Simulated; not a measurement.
# O7Ca3Mn2, LDA: a self-consistent calculation at fixed positions

Program: an electronic-structure code (development build), plane waves with its own PAW datasets. The cell is a slab in vacuum. It was generated, and needn't be a real material.

## Input

Lengths are in Å, energies in eV and positions fractional. Keys for the starting density, mixing and convergence are left out.

```yaml
crystal:
  lattice:
    - [3.653903, 0.0, 0.0]
    - [0.002516, 3.654194, 0.0]
    - [0.0, 0.0, 19.738977]
  atoms:
    - { symbol: O, position: [0.245417, 0.253102, 0.245646] }
    - { symbol: Ca, position: [0.756271, 0.76073, 0.428918] }
    - { symbol: Ca, position: [0.729312, 0.742519, 0.056731] }
    - { symbol: O, position: [0.754884, 0.24895, 0.158378] }
    - { symbol: O, position: [0.232526, 0.736833, 0.159778] }
    - { symbol: O, position: [0.730733, 0.25015, 0.329328] }
    - { symbol: O, position: [0.237236, 0.730859, 0.32675] }
    - { symbol: Mn, position: [0.245674, 0.248368, 0.146769], spin: 4.5 }
    - { symbol: Mn, position: [0.251181, 0.239415, 0.340477], spin: -4.5 }
    - { symbol: O, position: [0.23202, 0.22893, 0.051223] }
    - { symbol: O, position: [0.25132, 0.232983, 0.436318] }
    - { symbol: Ca, position: [0.75337, 0.728741, 0.239852] }
kpoints:
  mp_grid: { grid: [5, 5, 1], shift: [0.0, 0.0, 0.0] }
magnetization:
  spin_polarized: true
scf:
  occupations: { method: fermi_dirac, width: 0.1346 }
hamiltonian:
  pseudopotentials: { kind: paw }
  xc: lda
basis:
  ecutwfc: 420
```

## Result

- Free energy: -16896.5720 eV per cell, -1408.0477 eV per atom (its zero depends on the PAW datasets)
- Energy extrapolated to zero smearing: -16896.5239 eV per cell
- Valence electrons: 102
- k-points at the start of the run: 13
- Spin: collinear
- Total spin moment of the cell: about 0.1 μB

Electrons near each atom are the smooth valence density's integral over a sphere (radii in Å: O 0.95, Ca 1.40, Mn 1.40). The spheres may overlap, only waves up to 11 Å⁻¹ are summed, and the values aren't ionic charges. The spin moments are the program's own, from other spheres that don't overlap.

| Atom | Electrons | Spin moment, μB |
|---|---|---|
| O 1 | 5.69 | -0.01 |
| Ca 2 | 8.42 | -0.01 |
| Ca 3 | 8.40 | 0.01 |
| O 4 | 5.75 | 0.09 |
| O 5 | 5.75 | 0.09 |
| O 6 | 5.74 | -0.08 |
| O 7 | 5.73 | -0.07 |
| Mn 8 | 16.37 | 2.19 |
| Mn 9 | 16.49 | -2.09 |
| O 10 | 5.59 | 0.04 |
| O 11 | 5.59 | -0.05 |
| Ca 12 | 8.66 | 0.00 |

Long-wave Fourier components of the smooth valence density, as its integral over the cell times exp(-iG·r), in electrons:

| h k l | d, Å | Re | Im |
|---|---|---|---|
| 0 0 1 | 19.739 | 3.10 | -72.6 |
| 0 0 2 | 9.870 | -14.9 | -1.38 |
| 0 0 3 | 6.580 | 2.12 | -19.1 |
| 0 0 4 | 4.935 | -16.6 | -2.25 |
| 0 0 5 | 3.948 | -0.65 | 6.87 |
| 0 1 0 | 3.654 | 0.27 | -18.4 |
| 1 0 0 | 3.654 | 0.95 | -18.4 |
| 0 1 1 | 3.593 | -16.2 | 0.26 |
| 0 1 -1 | 3.593 | 14.5 | -0.92 |
| 1 0 1 | 3.593 | -15.1 | -1.24 |
| 1 0 -1 | 3.593 | 15.7 | 0.44 |
| 0 1 2 | 3.427 | 1.80 | 8.17 |
| 0 1 -2 | 3.427 | 2.24 | 6.10 |
| 1 0 2 | 3.427 | -0.83 | 6.62 |

This state isn't known to be the ground state.
